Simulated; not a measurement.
# Zr2Al4C5In, PBE with spin-orbit coupling: a self-consistent calculation at fixed positions

Program: an electronic-structure code (development build), plane waves with its own PAW datasets. The cell is a crystal's, with a point defect. It was generated, and needn't be a real material.

## Input

Lengths are in Å, energies in eV and positions fractional. Keys for the starting density, mixing and convergence are left out.

```yaml
crystal:
  lattice:
    - [3.660939, 0.062499, 0.070021]
    - [-1.776344, 3.025576, -0.090563]
    - [-1.5247, 0.724105, 14.531426]
  atoms:
    - { symbol: Zr, position: [0.688975, 0.388772, 0.886297] }
    - { symbol: Al, position: [0.176375, 0.85128, 0.544621] }
    - { symbol: Al, position: [0.348199, 0.611723, 0.047422] }
    - { symbol: C, position: [0.999772, 0.002675, 0.995995] }
    - { symbol: C, position: [0.229107, 0.655114, 0.797313] }
    - { symbol: Al, position: [0.106623, 0.016141, 0.208056] }
    - { symbol: Zr, position: [0.806793, 0.104352, 0.683911] }
    - { symbol: C, position: [0.428633, 0.491986, 0.604756] }
    - { symbol: C, position: [0.429879, 0.555717, 0.193982] }
    - { symbol: Al, position: [0.491018, 0.601771, 0.328721] }
    - { symbol: C, position: [0.169932, 0.897379, 0.378318] }
    - { symbol: In, position: [0.831482, 0.259431, 0.360822] }
kpoints:
  mp_grid: { grid: [6, 6, 2], shift: [0.0, 0.5, 0.5] }
magnetization:
  noncollinear: true
  spin_orbit: true
scf:
  occupations: { method: fermi_dirac }
hamiltonian:
  pseudopotentials: { kind: paw_fr }
  xc: pbe
basis:
  ecutwfc: 420
```

## Result

- Free energy: -17362.1101 eV per cell, -1446.8425 eV per atom (its zero depends on the PAW datasets)
- Energy extrapolated to zero smearing: -17362.0616 eV per cell
- Valence electrons: 69
- k-points at the start of the run: 36
- Spin: spinor wavefunctions, with every site's spin moment under 0.01 μB

Electrons near each atom are the smooth valence density's integral over a sphere (radii in Å: Zr 1.40, Al 1.40, C 1.06, In 1.40). The spheres may overlap, only waves up to 11 Å⁻¹ are summed, and the values aren't ionic charges.

| Atom | Electrons |
|---|---|
| Zr 1 | 9.93 |
| Al 2 | 2.25 |
| Al 3 | 2.30 |
| C 4 | 3.65 |
| C 5 | 3.59 |
| Al 6 | 2.91 |
| Zr 7 | 10.06 |
| C 8 | 3.77 |
| C 9 | 4.02 |
| Al 10 | 4.04 |
| C 11 | 4.06 |
| In 12 | 12.81 |

Long-wave Fourier components of the smooth valence density, as its integral over the cell times exp(-iG·r), in electrons:

| h k l | d, Å | Re | Im |
|---|---|---|---|
| 0 0 1 | 14.569 | -4.12 | 3.13 |
| 0 0 2 | 7.285 | -8.22 | 12.3 |
| 0 0 3 | 4.856 | 14.2 | 1.20 |
| 0 0 4 | 3.642 | -15.8 | 3.59 |
| 1 0 0 | 3.183 | 2.84 | 10.1 |
| 1 0 -1 | 3.148 | 1.35 | 0.68 |
| 1 -1 0 | 3.081 | -5.92 | 5.17 |
| 1 0 1 | 3.073 | -5.77 | -2.82 |
| 1 -1 -1 | 3.070 | 5.01 | -5.60 |
| 0 1 0 | 3.054 | -2.17 | -9.98 |
| 0 1 1 | 3.009 | -3.49 | 2.94 |
| 1 0 -2 | 2.981 | 7.53 | -6.53 |
| 0 1 -1 | 2.970 | -3.53 | 3.09 |
| 1 -1 1 | 2.962 | 4.33 | -6.45 |

This state isn't known to be the ground state.
